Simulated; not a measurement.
# I3CsGeScMgBa2O6, r2SCAN: a self-consistent calculation at fixed positions

Program: an electronic-structure code (development build), plane waves with its own PAW datasets. The cell is a stack of two films. It was generated, and needn't be a real material.

## Input

Lengths are in Å, energies in eV and positions fractional. Keys for the starting density, mixing and convergence are left out.

```yaml
crystal:
  lattice:
    - [5.782378, 0.038028, 0.018432]
    - [0.032977, -5.902818, -0.024903]
    - [0.03357, 0.045775, 10.765235]
  atoms:
    - { symbol: I, position: [0.708128, 0.531765, 0.138035] }
    - { symbol: I, position: [0.728846, 0.008153, 0.425044] }
    - { symbol: I, position: [0.223233, 0.518278, 0.437093] }
    - { symbol: Cs, position: [0.232845, 0.999445, 0.144739] }
    - { symbol: Ge, position: [0.759835, 0.537683, 0.45179] }
    - { symbol: Sc, position: [0.573331, 0.593294, 0.672613] }
    - { symbol: Mg, position: [0.066259, 0.102251, 0.671657] }
    - { symbol: Ba, position: [0.571987, 0.09104, 0.863708] }
    - { symbol: Ba, position: [0.054781, 0.602526, 0.853261] }
    - { symbol: O, position: [0.33239, 0.825318, 0.671928] }
    - { symbol: O, position: [0.798178, 0.828066, 0.66682] }
    - { symbol: O, position: [0.796027, 0.347829, 0.668083] }
    - { symbol: O, position: [0.337168, 0.340584, 0.671962] }
    - { symbol: O, position: [0.552213, 0.582365, 0.842179] }
    - { symbol: O, position: [0.073967, 0.110005, 0.872761] }
kpoints:
  mp_grid: { grid: [3, 3, 2], shift: [0.0, 0.5, 0.0] }
magnetization:
  spin_polarized: false
scf:
  occupations: { method: methfessel_paxton, width: 0.0704 }
  lower_state_search: "off"
hamiltonian:
  pseudopotentials: { kind: paw }
  xc: r2scan
basis:
  ecutwfc: 500
```

## Result

- Free energy: -51988.3705 eV per cell, -3465.8914 eV per atom (its zero depends on the PAW datasets)
- Energy extrapolated to zero smearing: -51988.3699 eV per cell
- Valence electrons: 151
- k-points at the start of the run: 10
- Spin: not polarised

Electrons near each atom are the smooth valence density's integral over a sphere (radii in Å: I 1.40, Cs 1.40, Ge 1.40, Sc 1.40, Mg 1.40, Ba 1.40, O 0.95). The spheres may overlap, only waves up to 11 Å⁻¹ are summed, and the values aren't ionic charges.

| Atom | Electrons |
|---|---|
| I 1 | 15.08 |
| I 2 | 15.06 |
| I 3 | 15.05 |
| Cs 4 | 6.67 |
| Ge 5 | 12.54 |
| Sc 6 | 11.17 |
| Mg 7 | 9.14 |
| Ba 8 | 7.32 |
| Ba 9 | 7.34 |
| O 10 | 5.57 |
| O 11 | 5.61 |
| O 12 | 5.62 |
| O 13 | 5.55 |
| O 14 | 5.65 |
| O 15 | 5.54 |

Long-wave Fourier components of the smooth valence density, as its integral over the cell times exp(-iG·r), in electrons:

| h k l | d, Å | Re | Im |
|---|---|---|---|
| 0 0 1 | 10.765 | -29.0 | 25.3 |
| 0 1 0 | 5.903 | -21.7 | 6.76 |
| 1 0 0 | 5.782 | -4.43 | 21.7 |
| 0 0 2 | 5.382 | -2.83 | -0.91 |
| 0 1 -1 | 5.194 | 4.74 | -8.82 |
| 0 1 1 | 5.157 | 10.2 | 3.12 |
| 1 0 1 | 5.107 | 7.43 | -7.50 |
| 1 0 -1 | 5.081 | -10.6 | -6.38 |
| 1 -1 0 | 4.133 | 18.0 | -0.18 |
| 1 1 0 | 4.129 | 4.33 | -16.6 |
| 0 1 -2 | 3.994 | -7.72 | -3.14 |
| 0 1 2 | 3.961 | -4.87 | 4.74 |
| 1 0 2 | 3.952 | 5.55 | 11.0 |
| 1 0 -2 | 3.927 | 2.27 | 1.02 |

This state isn't known to be the ground state.
